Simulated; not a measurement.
# Pd, r2SCAN: a self-consistent calculation at fixed positions

Program: an electronic-structure code (development build), plane waves with its own PAW datasets. The cell is a known structure type with other elements put in, at an estimated volume. It was generated, and needn't be a real material.

## Input

Lengths are in Å, energies in eV and positions fractional. Keys for the starting density, mixing and convergence are left out.

```yaml
crystal:
  lattice:
    - [0.0, 1.970994, 1.970994]
    - [1.970994, 0.0, 1.970994]
    - [1.970994, 1.970994, 0.0]
  atoms:
    - { symbol: Pd, position: [0.0, 0.0, 0.0] }
kpoints:
  mp_grid: { grid: [8, 8, 8], shift: [0.0, 0.0, 0.0] }
magnetization:
  spin_polarized: false
scf:
  occupations: { method: fermi_dirac, width: 0.0501 }
  lower_state_search: "off"
hamiltonian:
  pseudopotentials: { kind: paw }
  xc: r2scan
basis:
  ecutwfc: 500
```

## Result

- Free energy: -6985.7251 eV per cell, -6985.7251 eV per atom (its zero depends on the PAW datasets)
- Energy extrapolated to zero smearing: -6985.7172 eV per cell
- Valence electrons: 18
- k-points at the start of the run: 29
- Spin: not polarised

Electrons near each atom are the smooth valence density's integral over a sphere (radii in Å: Pd 1.40). The spheres may overlap, only waves up to 11 Å⁻¹ are summed, and the values aren't ionic charges.

| Atom | Electrons |
|---|---|
| Pd 1 | 17.32 |

Long-wave Fourier components of the smooth valence density, as its integral over the cell times exp(-iG·r), in electrons:

| h k l | d, Å | Re | Im |
|---|---|---|---|
| 0 0 1 | 2.276 | 8.84 | 0.00 |
| 0 1 0 | 2.276 | 8.84 | 0.00 |
| 1 0 0 | 2.276 | 8.84 | 0.00 |
| 1 1 1 | 2.276 | 8.84 | 0.00 |
| 0 1 1 | 1.971 | 7.26 | 0.00 |
| 1 0 1 | 1.971 | 7.26 | 0.00 |
| 1 1 0 | 1.971 | 7.26 | 0.00 |
| 0 1 -1 | 1.394 | 3.46 | 0.00 |
| 1 0 -1 | 1.394 | 3.46 | 0.00 |
| 1 1 2 | 1.394 | 3.46 | 0.00 |
| 1 -1 0 | 1.394 | 3.46 | 0.00 |
| 1 2 1 | 1.394 | 3.46 | 0.00 |
| 2 1 1 | 1.394 | 3.46 | 0.00 |
| 0 1 2 | 1.189 | 1.95 | 0.00 |

This state isn't known to be the ground state.
